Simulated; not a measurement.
# ZnNi3N, PBE +U with spin-orbit coupling: a self-consistent calculation at fixed positions

Program: an electronic-structure code (development build), plane waves with its own PAW datasets. The cell is a known structure type with other elements put in, at an estimated volume. It was generated, and needn't be a real material.

## Input

Lengths are in Å, energies in eV and positions fractional. Keys for the starting density, mixing and convergence are left out.

```yaml
crystal:
  lattice:
    - [3.663835, 0.0, 0.0]
    - [0.0, 3.663835, 0.0]
    - [0.0, 0.0, 3.663835]
  atoms:
    - { symbol: Zn, position: [0.0, 0.0, 0.0] }
    - { symbol: Ni, position: [0.0, 0.5, 0.5] }
    - { symbol: Ni, position: [0.5, 0.0, 0.5] }
    - { symbol: Ni, position: [0.5, 0.5, 0.0] }
    - { symbol: "N", position: [0.5, 0.5, 0.5] }
kpoints:
  mp_grid: { grid: [5, 5, 5], shift: [0.0, 0.0, 0.0] }
magnetization:
  noncollinear: true
  spin_orbit: true
scf:
  occupations: { method: fermi_dirac }
hamiltonian:
  pseudopotentials: { kind: paw_fr }
  xc: pbe
  hubbard:
    projectors: all-electron-ortho-atomic
    sites: [{ species: Ni, l: d, u_eff: 6.49 }]
basis:
  ecutwfc: 420
```

## Result

- Free energy: -21215.1868 eV per cell, -4243.0374 eV per atom (its zero depends on the PAW datasets)
- Energy extrapolated to zero smearing: -21215.1589 eV per cell
- Valence electrons: 71
- k-points at the start of the run: 10
- Spin: spinor wavefunctions, with every site's spin moment under 0.01 μB

Electrons near each atom are the smooth valence density's integral over a sphere (radii in Å: Zn 1.40, Ni 1.38, N 1.02). The spheres may overlap, only waves up to 11 Å⁻¹ are summed, and the values aren't ionic charges.

| Atom | Electrons |
|---|---|
| Zn 1 | 11.49 |
| Ni 2 | 18.67 |
| Ni 3 | 18.67 |
| Ni 4 | 18.67 |
| N 5 | 5.33 |

Eigenvalues of the Hubbard occupation matrices (spin and orbital together):

- Ni 2 3d: 0.70 0.70 0.94 0.94 0.94 0.94 0.95 0.95 0.96 0.96
- Ni 3 3d: 0.70 0.70 0.94 0.94 0.94 0.94 0.95 0.95 0.96 0.96
- Ni 4 3d: 0.70 0.70 0.94 0.94 0.94 0.94 0.95 0.95 0.96 0.96

Long-wave Fourier components of the smooth valence density, as its integral over the cell times exp(-iG·r), in electrons:

| h k l | d, Å | Re | Im |
|---|---|---|---|
| 0 0 1 | 3.664 | -9.31 | 0.00 |
| 0 1 0 | 3.664 | -9.31 | 0.00 |
| 1 0 0 | 3.664 | -9.31 | 0.00 |
| 0 1 1 | 2.591 | -2.12 | 0.00 |
| 0 1 -1 | 2.591 | -2.12 | 0.00 |
| 1 0 1 | 2.591 | -2.12 | 0.00 |
| 1 0 -1 | 2.591 | -2.12 | 0.00 |
| 1 1 0 | 2.591 | -2.12 | 0.00 |
| 1 -1 0 | 2.591 | -2.12 | 0.00 |
| 1 1 1 | 2.115 | 37.5 | 0.00 |
| 1 1 -1 | 2.115 | 37.5 | 0.00 |
| 1 -1 1 | 2.115 | 37.5 | 0.00 |
| 1 -1 -1 | 2.115 | 37.5 | 0.00 |
| 0 0 2 | 1.832 | 36.9 | 0.00 |

A later search on this cell and these settings reached a lower state, so the state above isn't the ground state.
